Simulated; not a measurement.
# BiKF6Rb2, PBE: a self-consistent calculation at fixed positions

Program: an electronic-structure code (development build), plane waves with its own PAW datasets. The cell is a known structure type with other elements put in, at an estimated volume. It was generated, and needn't be a real material.

## Input

Lengths are in Å, energies in eV and positions fractional. Keys for the starting density, mixing and convergence are left out.

```yaml
crystal:
  lattice:
    - [0.0, 4.771355, 4.771355]
    - [4.771355, 0.0, 4.771355]
    - [4.771355, 4.771355, 0.0]
  atoms:
    - { symbol: Bi, position: [0.0, 0.0, 0.0] }
    - { symbol: K, position: [0.5, 0.5, 0.5] }
    - { symbol: F, position: [0.765, 0.235, 0.235] }
    - { symbol: F, position: [0.235, 0.765, 0.235] }
    - { symbol: F, position: [0.235, 0.765, 0.765] }
    - { symbol: F, position: [0.765, 0.235, 0.765] }
    - { symbol: F, position: [0.235, 0.235, 0.765] }
    - { symbol: F, position: [0.765, 0.765, 0.235] }
    - { symbol: Rb, position: [0.25, 0.25, 0.25] }
    - { symbol: Rb, position: [0.75, 0.75, 0.75] }
kpoints:
  mp_grid: { grid: [3, 3, 3], shift: [0.0, 0.0, 0.0] }
magnetization:
  spin_polarized: false
scf:
  occupations: { method: fermi_dirac, width: 0.1208 }
  lower_state_search: "off"
hamiltonian:
  pseudopotentials: { kind: paw }
  xc: pbe
basis:
  ecutwfc: 420
```

## Result

- Free energy: -25328.7914 eV per cell, -2532.8791 eV per atom (its zero depends on the PAW datasets)
- Energy extrapolated to zero smearing: -25328.7914 eV per cell
- Valence electrons: 84
- k-points at the start of the run: 4
- Spin: not polarised

Electrons near each atom are the smooth valence density's integral over a sphere (radii in Å: Bi 1.40, K 1.40, F 0.96, Rb 1.40). The spheres may overlap, only waves up to 11 Å⁻¹ are summed, and the values aren't ionic charges.

| Atom | Electrons |
|---|---|
| Bi 1 | 12.69 |
| K 2 | 7.92 |
| F 3 | 6.68 |
| F 4 | 6.68 |
| F 5 | 6.68 |
| F 6 | 6.68 |
| F 7 | 6.68 |
| F 8 | 6.68 |
| Rb 9 | 7.42 |
| Rb 10 | 7.42 |

Long-wave Fourier components of the smooth valence density, as its integral over the cell times exp(-iG·r), in electrons:

| h k l | d, Å | Re | Im |
|---|---|---|---|
| 0 0 1 | 5.510 | 8.22 | 0.00 |
| 0 1 0 | 5.510 | 8.22 | 0.00 |
| 1 0 0 | 5.510 | 8.22 | 0.00 |
| 1 1 1 | 5.510 | 8.22 | 0.00 |
| 0 1 1 | 4.771 | 18.6 | 0.00 |
| 1 0 1 | 4.771 | 18.6 | 0.00 |
| 1 1 0 | 4.771 | 18.6 | 0.00 |
| 1 2 1 | 3.374 | 12.6 | 0.00 |
| 2 1 1 | 3.374 | 12.6 | 0.00 |
| 0 1 -1 | 3.374 | 12.6 | 0.00 |
| 1 0 -1 | 3.374 | 12.6 | 0.00 |
| 1 1 2 | 3.374 | 12.6 | 0.00 |
| 1 -1 0 | 3.374 | 12.6 | 0.00 |
| 0 1 2 | 2.877 | 1.65 | 0.00 |

This state isn't known to be the ground state.
